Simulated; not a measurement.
# S8Sc4Cd2, r2SCAN: a self-consistent calculation at fixed positions

Program: an electronic-structure code (development build), plane waves with its own PAW datasets. The cell is a known structure type with other elements put in, at an estimated volume. It was generated, and needn't be a real material.

## Input

Lengths are in Å, energies in eV and positions fractional. Keys for the starting density, mixing and convergence are left out.

```yaml
crystal:
  lattice:
    - [0.0, 5.308462, 5.308462]
    - [5.308462, 0.0, 5.308462]
    - [5.308462, 5.308462, 0.0]
  atoms:
    - { symbol: S, position: [0.378, 0.378, 0.378] }
    - { symbol: S, position: [0.384, 0.872, 0.872] }
    - { symbol: S, position: [0.378, 0.378, 0.866] }
    - { symbol: S, position: [0.872, 0.384, 0.872] }
    - { symbol: S, position: [0.866, 0.378, 0.378] }
    - { symbol: S, position: [0.872, 0.872, 0.872] }
    - { symbol: S, position: [0.378, 0.866, 0.378] }
    - { symbol: S, position: [0.872, 0.872, 0.384] }
    - { symbol: Sc, position: [0.625, 0.625, 0.625] }
    - { symbol: Sc, position: [0.125, 0.625, 0.625] }
    - { symbol: Sc, position: [0.625, 0.625, 0.125] }
    - { symbol: Sc, position: [0.625, 0.125, 0.625] }
    - { symbol: Cd, position: [0.0, 0.0, 0.0] }
    - { symbol: Cd, position: [0.25, 0.25, 0.25] }
kpoints:
  mp_grid: { grid: [3, 3, 3], shift: [0.0, 0.0, 0.0] }
magnetization:
  spin_polarized: false
scf:
  occupations: { method: fermi_dirac, width: 0.0134 }
  lower_state_search: "off"
hamiltonian:
  pseudopotentials: { kind: paw }
  xc: r2scan
basis:
  ecutwfc: 500
```

## Result

- Free energy: -32369.5392 eV per cell, -2312.1099 eV per atom (its zero depends on the PAW datasets)
- Energy extrapolated to zero smearing: -32369.5392 eV per cell
- Valence electrons: 132
- k-points at the start of the run: 4
- Spin: not polarised

Electrons near each atom are the smooth valence density's integral over a sphere (radii in Å: S 1.32, Sc 1.40, Cd 1.40). The spheres may overlap, only waves up to 11 Å⁻¹ are summed, and the values aren't ionic charges.

| Atom | Electrons |
|---|---|
| S 1 | 5.49 |
| S 2 | 5.49 |
| S 3 | 5.49 |
| S 4 | 5.49 |
| S 5 | 5.49 |
| S 6 | 5.49 |
| S 7 | 5.49 |
| S 8 | 5.49 |
| Sc 9 | 9.44 |
| Sc 10 | 9.44 |
| Sc 11 | 9.44 |
| Sc 12 | 9.44 |
| Cd 13 | 19.07 |
| Cd 14 | 19.07 |

Long-wave Fourier components of the smooth valence density, as its integral over the cell times exp(-iG·r), in electrons:

| h k l | d, Å | Re | Im |
|---|---|---|---|
| 0 0 1 | 6.130 | 4.01 | -4.01 |
| 0 1 0 | 6.130 | 4.01 | -4.01 |
| 1 0 0 | 6.130 | 4.01 | -4.01 |
| 1 1 1 | 6.130 | 4.01 | 4.01 |
| 0 1 -1 | 3.754 | 30.3 | 0.00 |
| 1 0 -1 | 3.754 | 30.3 | 0.00 |
| 1 1 2 | 3.754 | 30.3 | 0.00 |
| 1 2 1 | 3.754 | 30.3 | 0.00 |
| 1 -1 0 | 3.754 | 30.3 | 0.00 |
| 2 1 1 | 3.754 | 30.3 | 0.00 |
| 0 1 2 | 3.201 | 23.1 | 23.1 |
| 0 2 1 | 3.201 | 23.1 | 23.1 |
| 1 0 2 | 3.201 | 23.1 | 23.1 |
| 1 1 -1 | 3.201 | 23.1 | -23.1 |

This state isn't known to be the ground state.
